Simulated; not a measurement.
# Br2NiRuO6, PBE: a self-consistent calculation at fixed positions

Program: an electronic-structure code (development build), plane waves with its own PAW datasets. The cell is a known structure type with other elements put in, then strained and with its atoms displaced. It was generated, and needn't be a real material.

## Input

Lengths are in Å, energies in eV and positions fractional. Keys for the starting density, mixing and convergence are left out.

```yaml
crystal:
  lattice:
    - [-0.017823, 3.972975, 3.969676]
    - [4.000345, -0.003127, 3.95498]
    - [3.992393, 3.950328, 0.004825]
  atoms:
    - { symbol: Br, position: [0.234569, 0.262856, 0.248679] }
    - { symbol: Br, position: [0.751803, 0.733009, 0.745525] }
    - { symbol: Ni, position: [0.994262, 0.024284, 0.999119] }
    - { symbol: Ru, position: [0.493691, 0.499151, 0.507133] }
    - { symbol: O, position: [0.759957, 0.255818, 0.259437] }
    - { symbol: O, position: [0.244035, 0.738591, 0.258966] }
    - { symbol: O, position: [0.271304, 0.724574, 0.726895] }
    - { symbol: O, position: [0.74064, 0.261409, 0.741124] }
    - { symbol: O, position: [0.253013, 0.281153, 0.751407] }
    - { symbol: O, position: [0.725518, 0.768833, 0.248339] }
kpoints:
  mp_grid: { grid: [4, 4, 4], shift: [0.0, 0.0, 0.0] }
magnetization:
  spin_polarized: false
scf:
  occupations: { method: fermi_dirac }
  lower_state_search: "off"
hamiltonian:
  pseudopotentials: { kind: paw }
  xc: pbe
basis:
  ecutwfc: 420
```

## Result

- Free energy: -20673.6097 eV per cell, -2067.3610 eV per atom (its zero depends on the PAW datasets)
- Energy extrapolated to zero smearing: -20673.4418 eV per cell
- Valence electrons: 84
- k-points at the start of the run: 36
- Spin: not polarised

Electrons near each atom are the smooth valence density's integral over a sphere (radii in Å: Br 1.40, Ni 1.38, Ru 1.40, O 0.95). The spheres may overlap, only waves up to 11 Å⁻¹ are summed, and the values aren't ionic charges.

| Atom | Electrons |
|---|---|
| Br 1 | 5.69 |
| Br 2 | 5.69 |
| Ni 3 | 17.52 |
| Ru 4 | 16.31 |
| O 5 | 5.50 |
| O 6 | 5.48 |
| O 7 | 5.57 |
| O 8 | 5.52 |
| O 9 | 5.58 |
| O 10 | 5.46 |

Long-wave Fourier components of the smooth valence density, as its integral over the cell times exp(-iG·r), in electrons:

| h k l | d, Å | Re | Im |
|---|---|---|---|
| 1 0 0 | 4.612 | 2.30 | 0.08 |
| 0 1 0 | 4.590 | -0.02 | -2.42 |
| 1 1 1 | 4.585 | 0.49 | -1.56 |
| 0 0 1 | 4.577 | 1.58 | 0.58 |
| 0 1 1 | 4.005 | 28.3 | -5.51 |
| 1 0 1 | 3.963 | 28.1 | -0.29 |
| 1 1 0 | 3.960 | 28.2 | -0.64 |
| 1 -1 0 | 2.826 | 18.0 | 5.71 |
| 1 0 -1 | 2.819 | 18.4 | 2.33 |
| 1 2 1 | 2.812 | 18.3 | -1.09 |
| 2 1 1 | 2.808 | 18.2 | -1.45 |
| 1 1 2 | 2.808 | 18.3 | -2.89 |
| 0 1 -1 | 2.794 | 18.1 | -0.14 |
| 1 -1 -1 | 2.417 | 5.00 | 1.15 |

This state isn't known to be the ground state.
